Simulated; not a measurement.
# CuO6H12, r2SCAN: a self-consistent calculation at fixed positions

Program: an electronic-structure code (development build), plane waves with its own PAW datasets. The system is an isolated atom, molecule or cluster in a periodic box.

## Input

Lengths are in Å, energies in eV and positions fractional. Keys for the starting density, mixing and convergence are left out.

```yaml
crystal:
  lattice:
    - [13.9821, 0.0, 0.0]
    - [0.0, 14.111325, 0.0]
    - [0.0, 0.0, 14.031762]
  atoms:
    - { symbol: Cu, position: [0.50117978, 0.502369638, 0.496074735], spin: 1 }
    - { symbol: O, position: [0.458404159, 0.629491681, 0.463651271] }
    - { symbol: H, position: [0.445638771, 0.672965972, 0.517398924] }
    - { symbol: H, position: [0.448050404, 0.65020939, 0.40390992] }
    - { symbol: O, position: [0.379201107, 0.459045695, 0.503745757] }
    - { symbol: H, position: [0.330056532, 0.450926043, 0.561099305] }
    - { symbol: H, position: [0.344848922, 0.430824123, 0.44555373] }
    - { symbol: O, position: [0.542490623, 0.378058062, 0.529266402] }
    - { symbol: H, position: [0.557513634, 0.358980419, 0.591713985] }
    - { symbol: H, position: [0.563013382, 0.327034028, 0.4784027] }
    - { symbol: O, position: [0.625976359, 0.54742869, 0.491896448] }
    - { symbol: H, position: [0.669259724, 0.571657375, 0.549229958] }
    - { symbol: H, position: [0.669943468, 0.550224978, 0.4413941] }
    - { symbol: O, position: [0.498655483, 0.52920463, 0.625495777] }
    - { symbol: H, position: [0.444480734, 0.520012493, 0.671111618] }
    - { symbol: H, position: [0.552199499, 0.55869381, 0.668661394] }
    - { symbol: O, position: [0.508404187, 0.471873492, 0.364575995] }
    - { symbol: H, position: [0.460555899, 0.452299289, 0.334523175] }
    - { symbol: H, position: [0.560082622, 0.486562558, 0.328888382] }
kpoints:
  mp_grid: { grid: [1, 1, 1], shift: [0.0, 0.0, 0.0] }
magnetization:
  spin_polarized: true
scf:
  occupations: { method: fermi_dirac }
hamiltonian:
  pseudopotentials: { kind: paw }
  xc: r2scan
total_charge: 1
basis:
  ecutwfc: 500
```

## Result

- Free energy: -10224.0977 eV per cell, -538.1104 eV per atom (its zero depends on the PAW datasets)
- Energy extrapolated to zero smearing: -10224.0805 eV per cell
- Valence electrons: 66
- k-points at the start of the run: 1
- Spin: collinear, with every site's spin moment under 0.01 μB

Electrons near each atom are the smooth valence density's integral over a sphere (radii in Å: Cu 1.40, O 0.95, H 0.66). The spheres may overlap, only waves up to 11 Å⁻¹ are summed, and the values aren't ionic charges.

| Atom | Electrons |
|---|---|
| Cu 1 | 20.39 |
| O 2 | 6.10 |
| H 3 | 0.98 |
| H 4 | 1.23 |
| O 5 | 5.94 |
| H 6 | 0.83 |
| H 7 | 0.91 |
| O 8 | 6.01 |
| H 9 | 1.11 |
| H 10 | 0.84 |
| O 11 | 6.01 |
| H 12 | 0.83 |
| H 13 | 1.13 |
| O 14 | 5.96 |
| H 15 | 0.96 |
| H 16 | 0.86 |
| O 17 | 6.26 |
| H 18 | 1.46 |
| H 19 | 1.22 |

Long-wave Fourier components of the smooth valence density, as its integral over the cell times exp(-iG·r), in electrons:

| h k l | d, Å | Re | Im |
|---|---|---|---|
| 0 1 0 | 14.111 | -58.9 | 0.89 |
| 0 0 1 | 14.032 | -58.8 | -1.13 |
| 1 0 0 | 13.982 | -59.0 | 0.75 |
| 0 1 1 | 9.950 | 52.4 | 0.17 |
| 0 1 -1 | 9.950 | 51.9 | -1.78 |
| 1 1 0 | 9.932 | 52.5 | -1.44 |
| 1 -1 0 | 9.932 | 52.8 | 0.06 |
| 1 0 1 | 9.904 | 52.2 | 0.46 |
| 1 0 -1 | 9.904 | 52.3 | -1.70 |
| 1 1 1 | 8.107 | -46.4 | 0.21 |
| 1 1 -1 | 8.107 | -45.8 | 2.27 |
| 1 -1 1 | 8.107 | -46.6 | -0.96 |
| 1 -1 -1 | 8.107 | -46.5 | 0.73 |
| 0 2 0 | 7.056 | 42.3 | -1.16 |

This state isn't known to be the ground state.
